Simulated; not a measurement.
# B8Zn2Cl4, PBE: a self-consistent calculation at fixed positions

Program: an electronic-structure code (development build), plane waves with its own PAW datasets. The cell is a stack of two films. It was generated, and needn't be a real material.

## Input

Lengths are in Å, energies in eV and positions fractional. Keys for the starting density, mixing and convergence are left out.

```yaml
crystal:
  lattice:
    - [3.470824, 0.037988, -0.0295]
    - [-0.064328, -6.025664, 0.173717]
    - [-0.091595, -0.318523, 11.090331]
  atoms:
    - { symbol: B, position: [0.112507, 0.928994, 0.063241] }
    - { symbol: B, position: [0.104863, 0.447698, 0.194881] }
    - { symbol: B, position: [0.767944, 0.430303, 0.05833] }
    - { symbol: B, position: [0.770591, 0.933975, 0.192871] }
    - { symbol: B, position: [0.263981, 0.629324, 0.066659] }
    - { symbol: B, position: [0.280865, 0.131793, 0.200061] }
    - { symbol: B, position: [0.602683, 0.123925, 0.056962] }
    - { symbol: B, position: [0.634435, 0.624848, 0.1937] }
    - { symbol: Zn, position: [0.08249, 0.247076, 0.540899] }
    - { symbol: Zn, position: [0.607399, 0.057747, 0.866091] }
    - { symbol: Cl, position: [0.59765, 0.070083, 0.378207] }
    - { symbol: Cl, position: [0.12399, 0.904773, 0.709232] }
    - { symbol: Cl, position: [0.094621, 0.587311, 0.379103] }
    - { symbol: Cl, position: [0.59881, 0.40937, 0.698631] }
kpoints:
  mp_grid: { grid: [5, 3, 2], shift: [0.0, 0.5, 0.5] }
magnetization:
  spin_polarized: false
scf:
  occupations: { method: fermi_dirac }
  lower_state_search: "off"
hamiltonian:
  pseudopotentials: { kind: paw }
  xc: pbe
basis:
  ecutwfc: 420
```

## Result

- Free energy: -12197.9896 eV per cell, -871.2850 eV per atom (its zero depends on the PAW datasets)
- Energy extrapolated to zero smearing: -12197.9478 eV per cell
- Valence electrons: 76
- k-points at the start of the run: 15
- Spin: not polarised

Electrons near each atom are the smooth valence density's integral over a sphere (radii in Å: B 1.15, Zn 1.40, Cl 1.28). The spheres may overlap, only waves up to 11 Å⁻¹ are summed, and the values aren't ionic charges.

| Atom | Electrons |
|---|---|
| B 1 | 2.66 |
| B 2 | 2.80 |
| B 3 | 2.58 |
| B 4 | 2.73 |
| B 5 | 2.78 |
| B 6 | 2.57 |
| B 7 | 2.81 |
| B 8 | 2.69 |
| Zn 9 | 10.74 |
| Zn 10 | 10.90 |
| Cl 11 | 6.14 |
| Cl 12 | 6.12 |
| Cl 13 | 6.13 |
| Cl 14 | 6.12 |

Long-wave Fourier components of the smooth valence density, as its integral over the cell times exp(-iG·r), in electrons:

| h k l | d, Å | Re | Im |
|---|---|---|---|
| 0 0 1 | 11.075 | -2.63 | 0.31 |
| 0 1 0 | 6.017 | 10.2 | -13.5 |
| 0 0 2 | 5.538 | -1.54 | -2.13 |
| 0 1 1 | 5.419 | 12.3 | 14.7 |
| 0 1 -1 | 5.165 | 0.64 | 0.18 |
| 0 1 2 | 4.196 | -2.62 | 1.42 |
| 0 1 -2 | 3.963 | 0.68 | -17.7 |
| 0 0 3 | 3.692 | -4.50 | -3.72 |
| 1 0 0 | 3.470 | 0.47 | 0.84 |
| 1 0 -1 | 3.326 | -9.31 | 11.6 |
| 1 0 1 | 3.296 | -14.0 | 4.16 |
| 0 1 3 | 3.230 | 2.02 | 12.5 |
| 0 1 -3 | 3.069 | -15.0 | 3.82 |
| 1 -1 0 | 3.034 | -9.01 | 3.43 |

This state isn't known to be the ground state.
